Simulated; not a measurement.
# Al6C2MgAu4, a composed functional: a self-consistent calculation at fixed positions

Program: an electronic-structure code (development build), plane waves with its own PAW datasets. The cell is a stack of two films. It was generated, and needn't be a real material.

## Input

Lengths are in Å, energies in eV and positions fractional. Keys for the starting density, mixing and convergence are left out.

```yaml
crystal:
  lattice:
    - [3.261074, 0.008711, 0.012947]
    - [0.837828, 6.176478, 0.023491]
    - [0.036724, 0.029978, 9.110568]
  atoms:
    - { symbol: Al, position: [0.262473, 0.595118, 0.060491] }
    - { symbol: Al, position: [0.723691, 0.716251, 0.213298] }
    - { symbol: C, position: [0.113521, 0.888589, 0.16383] }
    - { symbol: C, position: [0.846555, 0.42846, 0.123423] }
    - { symbol: Mg, position: [0.499077, 0.156875, 0.148402] }
    - { symbol: Al, position: [0.437582, 0.347976, 0.345473] }
    - { symbol: Al, position: [0.925656, 0.489475, 0.581546] }
    - { symbol: Au, position: [0.423314, 0.727511, 0.443877] }
    - { symbol: Au, position: [0.919196, 0.107261, 0.480301] }
    - { symbol: Au, position: [0.438291, 0.575603, 0.800752] }
    - { symbol: Au, position: [0.934886, 0.217661, 0.776337] }
    - { symbol: Al, position: [0.42741, 0.951761, 0.681419] }
    - { symbol: Al, position: [0.957478, 0.839116, 0.899851] }
kpoints:
  mp_grid: { grid: [6, 3, 2], shift: [0.0, 0.0, 0.5] }
magnetization:
  spin_polarized: false
scf:
  occupations: { method: fermi_dirac }
  lower_state_search: "off"
hamiltonian:
  pseudopotentials: { kind: paw }
  xc: { exchange: { rpbe: 0.32, rpw86: 0.68 }, correlation: pbe }
basis:
  ecutwfc: 420
```

## Result

- Free energy: -58539.0039 eV per cell, -4503.0003 eV per atom (its zero depends on the PAW datasets)
- Energy extrapolated to zero smearing: -58538.9587 eV per cell
- Valence electrons: 112
- k-points at the start of the run: 18
- Spin: not polarised

Electrons near each atom are the smooth valence density's integral over a sphere (radii in Å: Al 1.40, C 1.06, Mg 1.40, Au 1.40). The spheres may overlap, only waves up to 11 Å⁻¹ are summed, and the values aren't ionic charges.

| Atom | Electrons |
|---|---|
| Al 1 | 3.40 |
| Al 2 | 3.54 |
| C 3 | 3.88 |
| C 4 | 3.90 |
| Mg 5 | 9.36 |
| Al 6 | 2.54 |
| Al 7 | 2.59 |
| Au 8 | 18.23 |
| Au 9 | 18.15 |
| Au 10 | 18.31 |
| Au 11 | 18.19 |
| Al 12 | 2.67 |
| Al 13 | 2.66 |

Long-wave Fourier components of the smooth valence density, as its integral over the cell times exp(-iG·r), in electrons:

| h k l | d, Å | Re | Im |
|---|---|---|---|
| 0 0 1 | 9.110 | -15.4 | 12.2 |
| 0 1 0 | 6.174 | 1.34 | -5.64 |
| 0 1 1 | 5.127 | -4.14 | -18.2 |
| 0 1 -1 | 5.096 | -18.8 | 5.79 |
| 0 0 2 | 4.555 | -4.73 | 12.1 |
| 0 1 2 | 3.677 | 1.46 | 2.79 |
| 0 1 -2 | 3.654 | 23.0 | 18.0 |
| 1 0 0 | 3.230 | -4.10 | 0.88 |
| 0 2 0 | 3.087 | -13.6 | -31.2 |
| 1 0 1 | 3.051 | -4.99 | 5.42 |
| 1 1 0 | 3.038 | 34.6 | -18.3 |
| 1 0 -1 | 3.038 | -2.47 | -7.38 |
| 0 0 3 | 3.037 | -42.4 | -35.5 |
| 0 2 1 | 2.930 | 15.7 | 9.77 |

This state isn't known to be the ground state.
